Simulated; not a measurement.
# Lu6Te2TmPd2, a composed functional: a self-consistent calculation at fixed positions

Program: an electronic-structure code (development build), plane waves with its own PAW datasets. The cell is a crystal's, with a point defect. It was generated, and needn't be a real material.

## Input

Lengths are in Å, energies in eV and positions fractional. Keys for the starting density, mixing and convergence are left out.

```yaml
crystal:
  lattice:
    - [-1.929521, 7.634536, 4.654081]
    - [3.918328, -0.006999, 0.035625]
    - [1.902148, 7.627615, -4.654208]
  atoms:
    - { symbol: Lu, position: [0.00496, 0.99723, 0.994982] }
    - { symbol: Te, position: [0.27449, 0.766114, 0.742165] }
    - { symbol: Tm, position: [0.908243, 0.244124, 0.377485] }
    - { symbol: Lu, position: [0.638508, 0.261363, 0.081419] }
    - { symbol: Pd, position: [0.705016, 0.905788, 0.825251] }
    - { symbol: Pd, position: [0.183319, 0.937133, 0.30022] }
    - { symbol: Lu, position: [0.31839, 0.62829, 0.055873] }
    - { symbol: Lu, position: [0.941124, 0.618058, 0.690671] }
    - { symbol: Lu, position: [0.281049, 0.425435, 0.462671] }
    - { symbol: Lu, position: [0.537286, 0.426899, 0.70581] }
    - { symbol: Te, position: [0.655421, 0.658492, 0.341021] }
kpoints:
  mp_grid: { grid: [3, 5, 3], shift: [0.5, 0.0, 0.5] }
magnetization:
  spin_polarized: false
scf:
  occupations: { method: fermi_dirac }
  lower_state_search: "off"
hamiltonian:
  pseudopotentials: { kind: paw }
  xc:
    exchange: { pbe: { weight: 1.0, kappa: 1.094, mu: 0.1415 } }
    correlation: pbesol
basis:
  ecutwfc: 420
```

## Result

- Free energy: -128361.3206 eV per cell, -11669.2110 eV per atom (its zero depends on the PAW datasets)
- Energy extrapolated to zero smearing: -128361.0180 eV per cell
- Valence electrons: 241
- k-points at the start of the run: 23
- Spin: not polarised

Electrons near each atom are the smooth valence density's integral over a sphere (radii in Å: Lu 1.40, Te 1.40, Tm 1.40, Pd 1.40). The spheres may overlap, only waves up to 11 Å⁻¹ are summed, and the values aren't ionic charges.

| Atom | Electrons |
|---|---|
| Lu 1 | 22.77 |
| Te 2 | 14.32 |
| Tm 3 | 20.88 |
| Lu 4 | 22.83 |
| Pd 5 | 17.42 |
| Pd 6 | 17.40 |
| Lu 7 | 22.90 |
| Lu 8 | 22.94 |
| Lu 9 | 22.89 |
| Lu 10 | 22.91 |
| Te 11 | 14.32 |

Long-wave Fourier components of the smooth valence density, as its integral over the cell times exp(-iG·r), in electrons:

| h k l | d, Å | Re | Im |
|---|---|---|---|
| 1 0 0 | 7.968 | 2.85 | -2.98 |
| 0 0 1 | 7.968 | 6.46 | 6.40 |
| 1 0 1 | 7.631 | -22.1 | 2.88 |
| 1 0 -1 | 4.671 | 4.55 | 16.5 |
| 2 0 1 | 4.468 | -3.64 | 7.40 |
| 1 0 2 | 4.468 | 2.96 | 0.28 |
| 2 0 0 | 3.984 | -11.7 | -2.33 |
| 0 0 2 | 3.984 | -3.79 | 3.92 |
| 2 0 2 | 3.816 | -6.80 | -6.66 |
| 1 -1 0 | 3.798 | 11.9 | 4.49 |
| 0 1 1 | 3.792 | 8.23 | -4.52 |
| 0 1 0 | 3.637 | -24.3 | 6.08 |
| 1 -1 -1 | 3.590 | -25.4 | -4.60 |
| 1 -1 1 | 3.287 | 7.65 | 0.99 |

This state isn't known to be the ground state.
